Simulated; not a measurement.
# Cr2Sb4, PBE: a self-consistent calculation at fixed positions

Program: an electronic-structure code (development build), plane waves with its own PAW datasets. The cell is a slab in vacuum. It was generated, and needn't be a real material.

## Input

Lengths are in Å, energies in eV and positions fractional. Keys for the starting density, mixing and convergence are left out.

```yaml
crystal:
  lattice:
    - [15.191568, 0.0, 0.0]
    - [-0.031461, -3.247999, 0.0]
    - [0.0, 0.0, 13.3058]
  atoms:
    - { symbol: Cr, position: [0.920165, 0.838647, 0.000633] }
    - { symbol: Cr, position: [0.667161, 0.536928, 0.08048] }
    - { symbol: Sb, position: [0.563344, 0.01815, 0.183717] }
    - { symbol: Sb, position: [0.196095, 0.99372, 0.194135] }
    - { symbol: Sb, position: [0.9696, 0.399444, 0.14849] }
    - { symbol: Sb, position: [0.39228, 0.52083, 0.018655] }
kpoints:
  mp_grid: { grid: [2, 6, 1], shift: [0.5, 0.0, 0.0] }
magnetization:
  spin_polarized: false
scf:
  occupations: { method: fermi_dirac }
  lower_state_search: "off"
hamiltonian:
  pseudopotentials: { kind: paw }
  xc: pbe
basis:
  ecutwfc: 420
```

## Result

- Free energy: -32681.5731 eV per cell, -5446.9288 eV per atom (its zero depends on the PAW datasets)
- Energy extrapolated to zero smearing: -32681.2413 eV per cell
- Valence electrons: 88
- k-points at the start of the run: 6
- Spin: not polarised

Electrons near each atom are the smooth valence density's integral over a sphere (radii in Å: Cr 1.40, Sb 1.40). The spheres may overlap, only waves up to 11 Å⁻¹ are summed, and the values aren't ionic charges.

| Atom | Electrons |
|---|---|
| Cr 1 | 12.89 |
| Cr 2 | 12.87 |
| Sb 3 | 13.02 |
| Sb 4 | 12.79 |
| Sb 5 | 13.02 |
| Sb 6 | 12.79 |

Long-wave Fourier components of the smooth valence density, as the integral over the cell of the density times exp(-iG·r), in electrons:

| h k l | d, Å | Re | Im |
|---|---|---|---|
| 1 0 0 | 15.191 | -0.48 | 3.96 |
| 0 0 1 | 13.306 | 59.4 | -47.0 |
| 1 0 1 | 10.009 | -1.11 | 7.78 |
| 1 0 -1 | 10.009 | 0.26 | 6.22 |
| 2 0 0 | 7.595 | 14.9 | -0.17 |
| 0 0 2 | 6.653 | 9.48 | -44.9 |
| 2 0 1 | 6.596 | -4.54 | 4.19 |
| 2 0 -1 | 6.596 | 27.6 | 16.0 |
| 1 0 2 | 6.094 | 4.68 | 10.4 |
| 1 0 -2 | 6.094 | -6.61 | 7.69 |
| 3 0 0 | 5.064 | 13.4 | 25.1 |
| 2 0 2 | 5.005 | -8.71 | 19.6 |
| 2 0 -2 | 5.005 | 16.7 | 32.7 |
| 3 0 1 | 4.732 | 36.5 | 10.6 |

This state isn't known to be the ground state. Spin polarisation was switched off, and a magnetic state may lie much lower.
